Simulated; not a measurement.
# Li2Rh2Sn8, a composed functional: a self-consistent calculation at fixed positions

Program: an electronic-structure code (development build), plane waves with its own PAW datasets. The cell matches entry 1536690 of the Crystallography Open Database, at 1.017 times its volume per atom.

## Input

Lengths are in Å, energies in eV and positions fractional. Keys for the starting density, mixing and convergence are left out.

```yaml
crystal:
  lattice:
    - [0.0, 6.624609, 0.0]
    - [6.624609, 0.0, 0.0]
    - [3.312305, 3.312305, -5.714182]
  atoms:
    - { symbol: Li, position: [0.0, 0.0, 0.0] }
    - { symbol: Li, position: [0.5, 0.5, 0.0] }
    - { symbol: Rh, position: [0.25, 0.25, 0.5] }
    - { symbol: Rh, position: [0.75, 0.75, 0.5] }
    - { symbol: Sn, position: [0.70492, 0.52566, 0.26942] }
    - { symbol: Sn, position: [0.52566, 0.02566, 0.26942] }
    - { symbol: Sn, position: [0.02566, 0.20492, 0.26942] }
    - { symbol: Sn, position: [0.20492, 0.70492, 0.26942] }
    - { symbol: Sn, position: [0.79508, 0.29508, 0.73058] }
    - { symbol: Sn, position: [0.97434, 0.79508, 0.73058] }
    - { symbol: Sn, position: [0.47434, 0.97434, 0.73058] }
    - { symbol: Sn, position: [0.29508, 0.47434, 0.73058] }
kpoints:
  mp_grid: { grid: [3, 3, 3], shift: [0.0, 0.0, 0.5] }
magnetization:
  spin_polarized: false
scf:
  occupations: { method: cold, width: 0.026 }
  lower_state_search: "off"
hamiltonian:
  pseudopotentials: { kind: paw }
  xc:
    exchange: { pbe: { weight: 1.0, kappa: 0.547, mu: 0.1933 } }
    correlation: pbesol
basis:
  ecutwfc: 420
```

## Result

- Free energy: -61229.8500 eV per cell, -5102.4875 eV per atom (its zero depends on the PAW datasets)
- Energy extrapolated to zero smearing: -61229.8498 eV per cell
- Valence electrons: 152
- k-points at the start of the run: 6
- Spin: not polarised

Electrons near each atom are the smooth valence density's integral over a sphere (radii in Å: Li 1.40, Rh 1.40, Sn 1.40). The spheres may overlap, only waves up to 11 Å⁻¹ are summed, and the values aren't ionic charges.

| Atom | Electrons |
|---|---|
| Li 1 | 2.82 |
| Li 2 | 2.82 |
| Rh 3 | 16.29 |
| Rh 4 | 16.29 |
| Sn 5 | 12.27 |
| Sn 6 | 12.27 |
| Sn 7 | 12.27 |
| Sn 8 | 12.27 |
| Sn 9 | 12.27 |
| Sn 10 | 12.27 |
| Sn 11 | 12.27 |
| Sn 12 | 12.27 |

Long-wave Fourier components of the smooth valence density, as its integral over the cell times exp(-iG·r), in electrons:

| h k l | d, Å | Re | Im |
|---|---|---|---|
| 0 0 1 | 5.714 | -36.2 | 0.00 |
| 1 1 1 | 4.684 | 7.77 | 0.00 |
| 1 -1 0 | 4.684 | 7.77 | 0.00 |
| 1 1 2 | 3.623 | -17.9 | 0.00 |
| 1 1 0 | 3.623 | -17.9 | 0.00 |
| 1 -1 1 | 3.623 | -17.9 | 0.00 |
| 1 -1 -1 | 3.623 | -17.9 | 0.00 |
| 0 2 1 | 3.312 | -3.12 | 0.00 |
| 2 0 1 | 3.312 | -3.12 | 0.00 |
| 1 2 1 | 2.868 | 31.7 | 0.00 |
| 1 2 2 | 2.868 | 31.7 | 0.00 |
| 2 1 1 | 2.868 | -31.7 | 0.00 |
| 2 1 2 | 2.868 | -31.7 | 0.00 |
| 1 -2 0 | 2.868 | -31.7 | 0.00 |

This state isn't known to be the ground state.
